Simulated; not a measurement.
# CoLu6Bi2, r2SCAN +U: a self-consistent calculation at fixed positions

Program: an electronic-structure code (development build), plane waves with its own PAW datasets. The cell is a slab in vacuum. It was generated, and needn't be a real material.

## Input

Lengths are in Å, energies in eV and positions fractional. Keys for the starting density, mixing and convergence are left out.

```yaml
crystal:
  lattice:
    - [4.106596, 0.0, 0.0]
    - [0.174928, 8.279315, 0.0]
    - [0.0, 0.0, 22.51192627]
  atoms:
    - { symbol: Co, position: [0.512454, 0.061153, 0.37955009] }
    - { symbol: Lu, position: [0.004766, 0.18383, 0.45687276] }
    - { symbol: Lu, position: [0.994903, 0.694602, 0.62242236] }
    - { symbol: Lu, position: [0.996795, 0.826044, 0.37906997] }
    - { symbol: Lu, position: [0.515605, 0.368703, 0.56993099] }
    - { symbol: Lu, position: [0.501466, 0.868204, 0.5034925] }
    - { symbol: Lu, position: [0.508725, 0.470667, 0.37757764] }
    - { symbol: Bi, position: [0.004175, 0.573745, 0.4820955] }
    - { symbol: Bi, position: [0.002925, 0.064135, 0.59166608] }
kpoints:
  mp_grid: { grid: [5, 2, 1], shift: [0.0, 0.5, 0.0] }
magnetization:
  spin_polarized: false
scf:
  occupations: { method: cold, width: 0.1226 }
  lower_state_search: "off"
hamiltonian:
  pseudopotentials: { kind: paw }
  xc: r2scan
  hubbard:
    projectors: all-electron-ortho-atomic
    sites: [{ species: Co, l: d, u_eff: 3.91 }]
efield:
  axis: 3
  dipole_correction: true
  amplitude: -0.099
basis:
  ecutwfc: 500
```

## Result

- Free energy: -118410.5863 eV per cell, -13156.7318 eV per atom (its zero depends on the PAW datasets)
- Energy extrapolated to zero smearing: -118410.5781 eV per cell
- Valence electrons: 197
- k-points at the start of the run: 5
- Spin: not polarised

Electrons near each atom are the smooth valence density's integral over a sphere (radii in Å: Co 1.39, Lu 1.40, Bi 1.40). The spheres may overlap, only waves up to 11 Å⁻¹ are summed, and the values aren't ionic charges.

| Atom | Electrons |
|---|---|
| Co 1 | 16.37 |
| Lu 2 | 22.76 |
| Lu 3 | 22.65 |
| Lu 4 | 22.75 |
| Lu 5 | 22.69 |
| Lu 6 | 22.75 |
| Lu 7 | 22.64 |
| Bi 8 | 13.05 |
| Bi 9 | 12.99 |

Eigenvalues of the Hubbard occupation matrices (for one spin):

- Co 1 3d: 0.56 0.78 0.85 0.92 0.93

Long-wave Fourier components of the smooth valence density, as the integral over the cell of the density times exp(-iG·r), in electrons:

| h k l | d, Å | Re | Im |
|---|---|---|---|
| 0 0 1 | 22.512 | -164 | -17.8 |
| 0 0 2 | 11.256 | 83.8 | 23.6 |
| 0 1 0 | 8.279 | 4.78 | 11.6 |
| 0 1 1 | 7.771 | -8.82 | -14.0 |
| 0 1 -1 | 7.771 | -2.35 | 2.26 |
| 0 0 3 | 7.504 | 1.06 | -14.1 |
| 0 1 2 | 6.669 | 11.2 | 6.37 |
| 0 1 -2 | 6.669 | 3.40 | -19.8 |
| 0 0 4 | 5.628 | -50.2 | -3.71 |
| 0 1 3 | 5.560 | -10.2 | 2.27 |
| 0 1 -3 | 5.560 | -7.07 | 29.0 |
| 0 1 4 | 4.654 | 6.88 | -2.23 |
| 0 1 -4 | 4.654 | 10.5 | -21.7 |
| 0 0 5 | 4.502 | 48.5 | 17.1 |

This state isn't known to be the ground state. Spin polarisation was switched off, and a magnetic state may lie much lower.
